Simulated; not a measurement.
# Mg2Pd4Tb4, RPBE: a self-consistent calculation at fixed positions

Program: an electronic-structure code (development build), plane waves with its own PAW datasets. The cell is strained, with displaced atoms. It was generated, and needn't be a real material.

## Input

Lengths are in Å, energies in eV and positions fractional. Keys for the starting density, mixing and convergence are left out.

```yaml
crystal:
  lattice:
    - [7.50889, -0.018486, -0.013912]
    - [-0.018486, 7.874995, -0.001579]
    - [-0.006943, -0.000788, 3.753469]
  atoms:
    - { symbol: Mg, position: [0.987681, 0.003973, 0.999638] }
    - { symbol: Mg, position: [0.494586, 0.49664, 0.004227] }
    - { symbol: Pd, position: [0.368355, 0.869931, 0.009028] }
    - { symbol: Pd, position: [0.12526, 0.385642, 0.999176] }
    - { symbol: Pd, position: [0.63797, 0.128946, 0.983113] }
    - { symbol: Pd, position: [0.864279, 0.632356, 0.993552] }
    - { symbol: Tb, position: [0.161882, 0.658365, 0.493648] }
    - { symbol: Tb, position: [0.323943, 0.170708, 0.497269] }
    - { symbol: Tb, position: [0.840854, 0.32348, 0.490277] }
    - { symbol: Tb, position: [0.656515, 0.820908, 0.517581] }
kpoints:
  mp_grid: { grid: [3, 3, 5], shift: [0.5, 0.0, 0.5] }
magnetization:
  spin_polarized: false
scf:
  occupations: { method: fermi_dirac }
  lower_state_search: "off"
hamiltonian:
  pseudopotentials: { kind: paw }
  xc: rpbe
basis:
  ecutwfc: 420
```

## Result

- Free energy: -71581.2289 eV per cell, -7158.1229 eV per atom (its zero depends on the PAW datasets)
- Energy extrapolated to zero smearing: -71579.5402 eV per cell
- Valence electrons: 168
- k-points at the start of the run: 23
- Spin: not polarised

Electrons near each atom are the smooth valence density's integral over a sphere (radii in Å: Mg 1.40, Pd 1.40, Tb 1.40). The spheres may overlap, only waves up to 11 Å⁻¹ are summed, and the values aren't ionic charges.

| Atom | Electrons |
|---|---|
| Mg 1 | 8.91 |
| Mg 2 | 8.92 |
| Pd 3 | 17.35 |
| Pd 4 | 17.43 |
| Pd 5 | 17.35 |
| Pd 6 | 17.38 |
| Tb 7 | 16.94 |
| Tb 8 | 16.88 |
| Tb 9 | 16.93 |
| Tb 10 | 16.93 |

Long-wave Fourier components of the smooth valence density, as its integral over the cell times exp(-iG·r), in electrons:

| h k l | d, Å | Re | Im |
|---|---|---|---|
| 0 1 0 | 7.875 | -2.30 | 0.45 |
| 1 0 0 | 7.509 | 1.74 | 0.38 |
| 1 -1 0 | 5.447 | -27.7 | 4.52 |
| 1 1 0 | 5.421 | -27.7 | -0.41 |
| 0 2 0 | 3.938 | -15.5 | -2.60 |
| 2 0 0 | 3.754 | -14.8 | 0.31 |
| 0 0 1 | 3.753 | 15.9 | 1.00 |
| 1 -2 0 | 3.494 | 0.52 | -2.41 |
| 1 2 0 | 3.480 | 3.60 | -6.11 |
| 2 -1 0 | 3.395 | -4.64 | 1.23 |
| 0 1 -1 | 3.389 | 0.88 | -0.13 |
| 0 1 1 | 3.388 | -0.23 | 2.62 |
| 2 1 0 | 3.383 | 1.95 | 3.98 |
| 1 0 -1 | 3.362 | 2.75 | 3.29 |

This state isn't known to be the ground state.
